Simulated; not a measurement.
# Zn2Al4O8, r2SCAN: a self-consistent calculation at fixed positions

Program: an electronic-structure code (development build), plane waves with its own PAW datasets. The cell matches entry 9006206 of the Crystallography Open Database, at 0.987 times its volume per atom.

## Input

Lengths are in Å, energies in eV and positions fractional. Keys for the starting density, mixing and convergence are left out.

```yaml
crystal:
  lattice:
    - [0.0, 4.02591368, 4.02591368]
    - [4.02591368, 0.0, 4.02591368]
    - [4.02591368, 4.02591368, 0.0]
  atoms:
    - { symbol: Zn, position: [0.125, 0.125, 0.125] }
    - { symbol: Zn, position: [0.875, 0.875, 0.875] }
    - { symbol: Al, position: [0.5, 0.5, 0.5] }
    - { symbol: Al, position: [0.0, 0.5, 0.5] }
    - { symbol: Al, position: [0.5, 0.5, 0.0] }
    - { symbol: Al, position: [0.5, 0.0, 0.5] }
    - { symbol: O, position: [0.2644, 0.2644, 0.2644] }
    - { symbol: O, position: [0.2932, 0.7356, 0.7356] }
    - { symbol: O, position: [0.2644, 0.2644, 0.7068] }
    - { symbol: O, position: [0.7356, 0.2932, 0.7356] }
    - { symbol: O, position: [0.7068, 0.2644, 0.2644] }
    - { symbol: O, position: [0.7356, 0.7356, 0.7356] }
    - { symbol: O, position: [0.2644, 0.7068, 0.2644] }
    - { symbol: O, position: [0.7356, 0.7356, 0.2932] }
kpoints:
  mp_grid: { grid: [4, 4, 4], shift: [0.0, 0.0, 0.0] }
magnetization:
  spin_polarized: false
scf:
  occupations: { method: fermi_dirac }
  lower_state_search: "off"
hamiltonian:
  pseudopotentials: { kind: paw }
  xc: r2scan
basis:
  ecutwfc: 500
```

## Result

- Free energy: -13381.3913 eV per cell, -955.8137 eV per atom (its zero depends on the PAW datasets)
- Energy extrapolated to zero smearing: -13381.3913 eV per cell
- Valence electrons: 84
- k-points at the start of the run: 8
- Spin: not polarised

Electrons near each atom are the smooth valence density's integral over a sphere (radii in Å: Zn 1.40, Al 1.40, O 0.95). The spheres may overlap, only waves up to 11 Å⁻¹ are summed, and the values aren't ionic charges.

| Atom | Electrons |
|---|---|
| Zn 1 | 11.91 |
| Zn 2 | 11.91 |
| Al 3 | 3.92 |
| Al 4 | 3.92 |
| Al 5 | 3.92 |
| Al 6 | 3.92 |
| O 7 | 5.92 |
| O 8 | 5.92 |
| O 9 | 5.92 |
| O 10 | 5.92 |
| O 11 | 5.92 |
| O 12 | 5.92 |
| O 13 | 5.92 |
| O 14 | 5.92 |

Long-wave Fourier components of the smooth valence density, as its integral over the cell times exp(-iG·r), in electrons:

| h k l | d, Å | Re | Im |
|---|---|---|---|
| 0 0 1 | 4.649 | 5.54 | 0.00 |
| 0 1 0 | 4.649 | 5.54 | 0.00 |
| 1 0 0 | 4.649 | 5.54 | 0.00 |
| 1 1 1 | 4.649 | -5.54 | 0.00 |
| 0 1 -1 | 2.847 | 17.5 | 0.00 |
| 1 0 -1 | 2.847 | 17.5 | 0.00 |
| 1 1 2 | 2.847 | -17.5 | 0.00 |
| 1 2 1 | 2.847 | -17.5 | 0.00 |
| 1 -1 0 | 2.847 | 17.5 | 0.00 |
| 2 1 1 | 2.847 | -17.5 | 0.00 |
| 0 1 2 | 2.428 | -9.29 | 0.00 |
| 0 2 1 | 2.428 | -9.29 | 0.00 |
| 1 0 2 | 2.428 | -9.29 | 0.00 |
| 1 1 -1 | 2.428 | 9.29 | 0.00 |

This state isn't known to be the ground state.
